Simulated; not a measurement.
# Ba3P3Na3, PBE: a self-consistent calculation at fixed positions

Program: an electronic-structure code (development build), plane waves with its own PAW datasets. The cell matches entry 8104015 of the Crystallography Open Database, at 0.973 times its volume per atom.

## Input

Lengths are in Å, energies in eV and positions fractional. Keys for the starting density, mixing and convergence are left out.

```yaml
crystal:
  lattice:
    - [3.933313, 6.812697, 0.0]
    - [-3.933313, 6.812697, 0.0]
    - [0.0, 0.0, 4.632789]
  atoms:
    - { symbol: Ba, position: [0.58525, 0.41475, 0.5] }
    - { symbol: Ba, position: [0.41475, 0.0, 0.5] }
    - { symbol: Ba, position: [1.0, 0.58525, 0.5] }
    - { symbol: P, position: [0.33333, 0.33334, 0.0] }
    - { symbol: P, position: [0.66667, 0.66666, 0.0] }
    - { symbol: Na, position: [0.238, 0.762, 0.0] }
    - { symbol: Na, position: [0.762, 0.0, 0.0] }
    - { symbol: Na, position: [0.0, 0.238, 0.0] }
    - { symbol: P, position: [0.0, 0.0, 0.5] }
kpoints:
  mp_grid: { grid: [3, 3, 4], shift: [0.0, 0.0, 0.5] }
magnetization:
  spin_polarized: false
scf:
  occupations: { method: fermi_dirac }
  lower_state_search: "off"
hamiltonian:
  pseudopotentials: { kind: paw }
  xc: pbe
basis:
  ecutwfc: 420
```

## Result

- Free energy: -24582.1741 eV per cell, -2731.3527 eV per atom (its zero depends on the PAW datasets)
- Energy extrapolated to zero smearing: -24582.1739 eV per cell
- Valence electrons: 72
- k-points at the start of the run: 6
- Spin: not polarised

Electrons near each atom are the smooth valence density's integral over a sphere (radii in Å: Ba 1.40, P 1.39, Na 1.40). The spheres may overlap, only waves up to 11 Å⁻¹ are summed, and the values aren't ionic charges.

| Atom | Electrons |
|---|---|
| Ba 1 | 7.39 |
| Ba 2 | 7.39 |
| Ba 3 | 7.39 |
| P 4 | 4.38 |
| P 5 | 4.38 |
| Na 6 | 8.34 |
| Na 7 | 8.34 |
| Na 8 | 8.34 |
| P 9 | 4.36 |

Long-wave Fourier components of the smooth valence density, as its integral over the cell times exp(-iG·r), in electrons:

| h k l | d, Å | Re | Im |
|---|---|---|---|
| 0 1 0 | 6.813 | 3.86 | 0.00 |
| 1 1 0 | 6.813 | 3.86 | 0.00 |
| 1 0 0 | 6.813 | 3.86 | 0.00 |
| 0 0 1 | 4.633 | 8.48 | 0.00 |
| 1 2 0 | 3.933 | -3.43 | 3.79 |
| 1 -1 0 | 3.933 | -3.43 | 3.79 |
| 2 1 0 | 3.933 | -3.43 | -3.79 |
| 0 1 1 | 3.831 | 6.15 | 0.00 |
| 0 1 -1 | 3.831 | 6.15 | 0.00 |
| 1 1 1 | 3.831 | 6.15 | 0.00 |
| 1 1 -1 | 3.831 | 6.15 | 0.00 |
| 1 0 1 | 3.831 | 6.15 | 0.00 |
| 1 0 -1 | 3.831 | 6.15 | 0.00 |
| 0 2 0 | 3.406 | 1.48 | 0.00 |

This state isn't known to be the ground state.
